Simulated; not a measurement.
# S4Cs2Pd3, r2SCAN +U: a self-consistent calculation at fixed positions

Program: an electronic-structure code (development build), plane waves with its own PAW datasets. The cell matches entry 1534322 of the Crystallography Open Database, at 0.971 times its volume per atom.

## Input

Lengths are in Å, energies in eV and positions fractional. Keys for the starting density, mixing and convergence are left out.

```yaml
crystal:
  lattice:
    - [3.105871, 0.0, 5.255931]
    - [3.107109, -6.942099, 0.0]
    - [3.108347, 0.0, -5.255931]
  atoms:
    - { symbol: S, position: [0.557, 0.214, 0.22] }
    - { symbol: S, position: [0.229, 0.214, 0.566] }
    - { symbol: S, position: [0.443, 0.786, 0.78] }
    - { symbol: S, position: [0.771, 0.786, 0.434] }
    - { symbol: Cs, position: [0.163, 0.674, 0.163] }
    - { symbol: Cs, position: [0.837, 0.326, 0.837] }
    - { symbol: Pd, position: [0.5, 0.0, 0.5] }
    - { symbol: Pd, position: [0.0, 0.0, 0.5] }
    - { symbol: Pd, position: [0.5, 0.0, 0.0] }
kpoints:
  mp_grid: { grid: [4, 3, 4], shift: [0.0, 0.0, 0.0] }
magnetization:
  spin_polarized: true
scf:
  occupations: { method: cold, width: 0.0918 }
hamiltonian:
  pseudopotentials: { kind: paw }
  xc: r2scan
  hubbard:
    projectors: all-electron-ortho-atomic
    sites: [{ species: Pd, l: d, u_eff: 3.53 }]
    double_counting: amf
basis:
  ecutwfc: 500
```

## Result

- Free energy: -35961.2651 eV per cell, -3995.6961 eV per atom (its zero depends on the PAW datasets)
- Energy extrapolated to zero smearing: -35961.2651 eV per cell
- Valence electrons: 96
- k-points at the start of the run: 26
- Spin: collinear, with every site's spin moment under 0.01 μB

Electrons near each atom are the smooth valence density's integral over a sphere (radii in Å: S 1.32, Cs 1.40, Pd 1.40). The spheres may overlap, only waves up to 11 Å⁻¹ are summed, and the values aren't ionic charges.

| Atom | Electrons |
|---|---|
| S 1 | 5.56 |
| S 2 | 5.56 |
| S 3 | 5.56 |
| S 4 | 5.56 |
| Cs 5 | 6.69 |
| Cs 6 | 6.69 |
| Pd 7 | 17.63 |
| Pd 8 | 17.56 |
| Pd 9 | 17.67 |

Long-wave Fourier components of the smooth valence density, as the integral over the cell of the density times exp(-iG·r), in electrons:

| h k l | d, Å | Re | Im |
|---|---|---|---|
| 0 1 0 | 6.942 | 47.5 | 0.00 |
| 1 0 -1 | 5.256 | -13.1 | 0.00 |
| 0 0 1 | 4.992 | -15.7 | 0.00 |
| 0 1 1 | 4.992 | -15.7 | 0.00 |
| 1 0 0 | 4.991 | -16.4 | 0.00 |
| 1 1 0 | 4.991 | -16.4 | 0.00 |
| 1 1 -1 | 4.190 | -20.4 | 0.00 |
| 1 -1 -1 | 4.190 | -20.4 | 0.00 |
| 0 1 -1 | 3.500 | -18.0 | 0.00 |
| 0 2 1 | 3.500 | -18.0 | 0.00 |
| 1 2 0 | 3.500 | -17.7 | 0.00 |
| 1 -1 0 | 3.500 | -17.7 | 0.00 |
| 0 2 0 | 3.471 | 22.3 | 0.00 |
| 1 1 1 | 3.107 | 5.46 | 0.00 |

This state isn't known to be the ground state.
